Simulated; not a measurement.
# La2O6Ag2, B3LYP: a self-consistent calculation at fixed positions

Program: an electronic-structure code (development build), plane waves with its own PAW datasets. The cell is a known structure type with other elements put in, at an estimated volume. It was generated, and needn't be a real material.

## Input

Lengths are in Å, energies in eV and positions fractional. Keys for the starting density, mixing and convergence are left out.

```yaml
crystal:
  lattice:
    - [5.945389, 0.0, 0.0]
    - [-2.972694, 5.148859, 0.0]
    - [-2.972694, 1.716286, 5.299804]
  atoms:
    - { symbol: La, position: [0.0013, 0.9987, 0.0039] }
    - { symbol: La, position: [0.5013, 0.4987, 0.5039] }
    - { symbol: O, position: [0.1203, 0.2742, 0.2103] }
    - { symbol: O, position: [0.7258, 0.6358, 0.2103] }
    - { symbol: O, position: [0.3642, 0.8797, 0.2103] }
    - { symbol: O, position: [0.2258, 0.3797, 0.7103] }
    - { symbol: O, position: [0.8642, 0.7742, 0.7103] }
    - { symbol: O, position: [0.6203, 0.1358, 0.7103] }
    - { symbol: Ag, position: [0.282, 0.718, 0.846] }
    - { symbol: Ag, position: [0.782, 0.218, 0.346] }
kpoints:
  mp_grid: { grid: [2, 2, 2], shift: [0, 0, 0] }
magnetization:
  spin_polarized: false
scf:
  occupations: { method: fermi_dirac }
hamiltonian:
  pseudopotentials: { kind: paw }
  xc: b3lyp
basis:
  ecutwfc: 420
```

## Result

The hybrid ran on the mesh above. Its free energy and density were then corrected to a 4×4×4 mesh, by adding the change that a BLYP run showed between the two meshes.

- Free energy: -31151.9793 eV per cell, -3115.1979 eV per atom (its zero depends on the PAW datasets)
- Valence electrons: 96
- k-points at the start of the run: 4
- Spin: not polarised

Electrons near each atom are the smooth valence density's integral over a sphere (radii in Å: La 1.40, O 0.95, Ag 1.40). The spheres may overlap, only waves up to 11 Å⁻¹ are summed, and the values aren't ionic charges.

| Atom | Electrons |
|---|---|
| La 1 | 8.47 |
| La 2 | 8.47 |
| O 3 | 5.58 |
| O 4 | 5.58 |
| O 5 | 5.58 |
| O 6 | 5.58 |
| O 7 | 5.58 |
| O 8 | 5.58 |
| Ag 9 | 17.74 |
| Ag 10 | 17.74 |

Long-wave Fourier components of the smooth valence density, as its integral over the cell times exp(-iG·r), in electrons:

| h k l | d, Å | Re | Im |
|---|---|---|---|
| 0 1 1 | 4.322 | -10.8 | 13.8 |
| 1 -1 0 | 4.322 | -10.8 | 13.8 |
| 1 0 -1 | 4.322 | -10.8 | -13.8 |
| 0 1 -1 | 3.146 | 22.5 | 19.3 |
| 1 0 1 | 3.146 | 22.5 | -19.3 |
| 1 -1 -2 | 3.146 | 22.5 | 19.3 |
| 1 1 0 | 2.973 | 20.6 | 0.00 |
| 1 -2 -1 | 2.973 | 20.6 | 0.00 |
| 2 -1 -1 | 2.973 | 20.6 | 0.00 |
| 0 0 2 | 2.650 | -23.2 | 9.27 |
| 1 1 1 | 2.593 | -18.6 | -4.79 |
| 1 -2 0 | 2.593 | -18.6 | -4.79 |
| 1 -2 -2 | 2.593 | 18.6 | -4.79 |
| 2 -1 0 | 2.593 | 18.6 | 4.79 |

This state isn't known to be the ground state.
